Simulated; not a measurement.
# Hg2Cs4Se4, PBE: a self-consistent calculation at fixed positions

Program: an electronic-structure code (development build), plane waves with its own PAW datasets. The cell matches entry 4349600 of the Crystallography Open Database, at 1.026 times its volume per atom.

## Input

Lengths are in Å, energies in eV and positions fractional. Keys for the starting density, mixing and convergence are left out.

```yaml
crystal:
  lattice:
    - [8.254359, 0.0, 0.0]
    - [0.0, 10.417864, 0.0]
    - [0.0, 0.0, 4.75118]
  atoms:
    - { symbol: Hg, position: [0.5, 0.5, 0.0] }
    - { symbol: Hg, position: [0.0, 0.0, 0.0] }
    - { symbol: Cs, position: [0.39222, 0.83311, 0.5] }
    - { symbol: Cs, position: [0.60778, 0.16689, 0.5] }
    - { symbol: Cs, position: [0.89222, 0.66689, 0.5] }
    - { symbol: Cs, position: [0.10778, 0.33311, 0.5] }
    - { symbol: Se, position: [0.23025, 0.59445, 0.0] }
    - { symbol: Se, position: [0.76975, 0.40555, 0.0] }
    - { symbol: Se, position: [0.73025, 0.90555, 0.0] }
    - { symbol: Se, position: [0.26975, 0.09445, 0.0] }
kpoints:
  mp_grid: { grid: [2, 2, 4], shift: [0.0, 0.5, 0.5] }
magnetization:
  spin_polarized: false
scf:
  occupations: { method: fermi_dirac }
  lower_state_search: "off"
hamiltonian:
  pseudopotentials: { kind: paw }
  xc: pbe
basis:
  ecutwfc: 420
```

## Result

- Free energy: -72195.1879 eV per cell, -7219.5188 eV per atom (its zero depends on the PAW datasets)
- Energy extrapolated to zero smearing: -72195.1879 eV per cell
- Valence electrons: 140
- k-points at the start of the run: 4
- Spin: not polarised

Electrons near each atom are the smooth valence density's integral over a sphere (radii in Å: Hg 1.40, Cs 1.40, Se 1.40). The spheres may overlap, only waves up to 11 Å⁻¹ are summed, and the values aren't ionic charges.

| Atom | Electrons |
|---|---|
| Hg 1 | 18.67 |
| Hg 2 | 18.67 |
| Cs 3 | 6.71 |
| Cs 4 | 6.71 |
| Cs 5 | 6.71 |
| Cs 6 | 6.71 |
| Se 7 | 15.03 |
| Se 8 | 15.03 |
| Se 9 | 15.03 |
| Se 10 | 15.03 |

Long-wave Fourier components of the smooth valence density, as its integral over the cell times exp(-iG·r), in electrons:

| h k l | d, Å | Re | Im |
|---|---|---|---|
| 1 1 0 | 6.470 | 18.9 | 0.00 |
| 1 -1 0 | 6.470 | 18.9 | 0.00 |
| 0 2 0 | 5.209 | 42.8 | 0.00 |
| 0 0 1 | 4.751 | 65.0 | 0.00 |
| 1 2 0 | 4.405 | -37.9 | 0.00 |
| 1 -2 0 | 4.405 | 37.9 | 0.00 |
| 2 0 0 | 4.127 | -16.0 | 0.00 |
| 2 1 0 | 3.837 | -8.46 | 0.00 |
| 2 -1 0 | 3.837 | 8.46 | 0.00 |
| 1 1 1 | 3.829 | 31.2 | 0.00 |
| 1 1 -1 | 3.829 | 31.2 | 0.00 |
| 1 -1 1 | 3.829 | 31.2 | 0.00 |
| 1 -1 -1 | 3.829 | 31.2 | 0.00 |
| 0 2 1 | 3.510 | 53.8 | 0.00 |

This state isn't known to be the ground state.
